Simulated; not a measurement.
# LiGa2Pd, PBE: a self-consistent calculation at fixed positions

Program: an electronic-structure code (development build), plane waves with its own PAW datasets. The cell is strained, with displaced atoms. It was generated, and needn't be a real material.

## Input

Lengths are in Å, energies in eV and positions fractional. Keys for the starting density, mixing and convergence are left out.

```yaml
crystal:
  lattice:
    - [-0.033912, 3.009228, 3.095086]
    - [3.134606, -0.032479, 3.093653]
    - [3.064604, 2.937793, 0.037523]
  atoms:
    - { symbol: Li, position: [0.963111, 0.033321, 0.005197] }
    - { symbol: Ga, position: [0.256768, 0.197851, 0.270117] }
    - { symbol: Ga, position: [0.732476, 0.721936, 0.76901] }
    - { symbol: Pd, position: [0.4383, 0.521693, 0.566265] }
kpoints:
  mp_grid: { grid: [5, 5, 5], shift: [0.0, 0.0, 0.0] }
magnetization:
  spin_polarized: false
scf:
  occupations: { method: fermi_dirac }
  lower_state_search: "off"
hamiltonian:
  pseudopotentials: { kind: paw }
  xc: pbe
basis:
  ecutwfc: 420
```

## Result

- Free energy: -14745.2494 eV per cell, -3686.3124 eV per atom (its zero depends on the PAW datasets)
- Energy extrapolated to zero smearing: -14745.2313 eV per cell
- Valence electrons: 47
- k-points at the start of the run: 63
- Spin: not polarised

Electrons near each atom are the smooth valence density's integral over a sphere (radii in Å: Li 1.40, Ga 1.40, Pd 1.40). The spheres may overlap, only waves up to 11 Å⁻¹ are summed, and the values aren't ionic charges.

| Atom | Electrons |
|---|---|
| Li 1 | 3.11 |
| Ga 2 | 12.22 |
| Ga 3 | 12.17 |
| Pd 4 | 17.54 |

Long-wave Fourier components of the smooth valence density, as its integral over the cell times exp(-iG·r), in electrons:

| h k l | d, Å | Re | Im |
|---|---|---|---|
| 1 0 0 | 3.574 | -11.7 | -4.56 |
| 0 1 0 | 3.570 | -9.58 | 1.74 |
| 1 1 1 | 3.520 | -10.7 | 2.15 |
| 0 0 1 | 3.463 | -9.83 | 5.19 |
| 0 1 1 | 3.115 | -6.27 | -9.18 |
| 1 1 0 | 3.075 | -4.23 | -2.20 |
| 1 0 1 | 2.988 | -4.54 | 1.66 |
| 1 2 1 | 2.202 | 23.1 | 3.15 |
| 1 -1 0 | 2.194 | 22.9 | 1.66 |
| 1 0 -1 | 2.175 | 21.7 | 8.63 |
| 2 1 1 | 2.157 | 23.8 | 4.99 |
| 0 1 -1 | 2.129 | 22.6 | 7.23 |
| 1 1 2 | 2.121 | 22.6 | -3.86 |
| 0 2 1 | 1.891 | -5.68 | 2.95 |

This state isn't known to be the ground state.
